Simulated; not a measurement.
# Zr4O8, PBE: a self-consistent calculation at fixed positions

Program: an electronic-structure code (development build), plane waves with its own PAW datasets. The cell is strained, with displaced atoms. It was generated, and needn't be a real material.

## Input

Lengths are in Å, energies in eV and positions fractional. Keys for the starting density, mixing and convergence are left out.

```yaml
crystal:
  lattice:
    - [5.239639, -0.005008, -0.005786]
    - [-0.005073, 5.31197, 0.000727]
    - [-0.868405, 0.001556, 5.348924]
  atoms:
    - { symbol: Zr, position: [0.286347, 0.019366, 0.243835] }
    - { symbol: Zr, position: [0.723112, 0.557728, 0.310734] }
    - { symbol: Zr, position: [0.778649, 0.969807, 0.77996] }
    - { symbol: Zr, position: [0.329103, 0.425431, 0.742217] }
    - { symbol: O, position: [0.063872, 0.376007, 0.257784] }
    - { symbol: O, position: [0.950098, 0.806703, 0.191624] }
    - { symbol: O, position: [0.874621, 0.653071, 0.663345] }
    - { symbol: O, position: [0.121352, 0.170349, 0.84319] }
    - { symbol: O, position: [0.458843, 0.774688, 0.435685] }
    - { symbol: O, position: [0.512394, 0.255212, 0.025818] }
    - { symbol: O, position: [0.58384, 0.265307, 0.534747] }
    - { symbol: O, position: [0.508787, 0.708582, 0.941261] }
kpoints:
  mp_grid: { grid: [4, 4, 4], shift: [0.5, 0.5, 0.5] }
magnetization:
  spin_polarized: false
scf:
  occupations: { method: fermi_dirac }
  lower_state_search: "off"
hamiltonian:
  pseudopotentials: { kind: paw }
  xc: pbe
basis:
  ecutwfc: 420
```

## Result

- Free energy: -21290.6957 eV per cell, -1774.2246 eV per atom (its zero depends on the PAW datasets)
- Energy extrapolated to zero smearing: -21290.6957 eV per cell
- Valence electrons: 96
- k-points at the start of the run: 32
- Spin: not polarised

Electrons near each atom are the smooth valence density's integral over a sphere (radii in Å: Zr 1.40, O 0.95). The spheres may overlap, only waves up to 11 Å⁻¹ are summed, and the values aren't ionic charges.

| Atom | Electrons |
|---|---|
| Zr 1 | 10.53 |
| Zr 2 | 10.64 |
| Zr 3 | 10.27 |
| Zr 4 | 10.82 |
| O 5 | 5.64 |
| O 6 | 5.77 |
| O 7 | 5.82 |
| O 8 | 5.84 |
| O 9 | 5.92 |
| O 10 | 5.82 |
| O 11 | 5.79 |
| O 12 | 5.76 |

Long-wave Fourier components of the smooth valence density, as its integral over the cell times exp(-iG·r), in electrons:

| h k l | d, Å | Re | Im |
|---|---|---|---|
| 0 0 1 | 5.348 | 0.37 | -0.88 |
| 0 1 0 | 5.312 | -2.63 | 0.46 |
| 1 0 0 | 5.171 | -8.99 | 2.79 |
| 1 0 -1 | 4.059 | 4.54 | -2.61 |
| 0 1 1 | 3.769 | 11.4 | -3.19 |
| 0 1 -1 | 3.768 | 1.60 | -3.72 |
| 1 -1 0 | 3.709 | 15.5 | -5.47 |
| 1 1 0 | 3.702 | -9.48 | -1.19 |
| 1 0 1 | 3.450 | -1.27 | -7.38 |
| 1 -1 -1 | 3.228 | 23.7 | -5.53 |
| 1 1 -1 | 3.223 | 19.3 | -0.63 |
| 1 -1 1 | 2.894 | -8.05 | 12.5 |
| 1 1 1 | 2.892 | -15.7 | 5.26 |
| 0 0 2 | 2.674 | -15.9 | 5.09 |

This state isn't known to be the ground state.
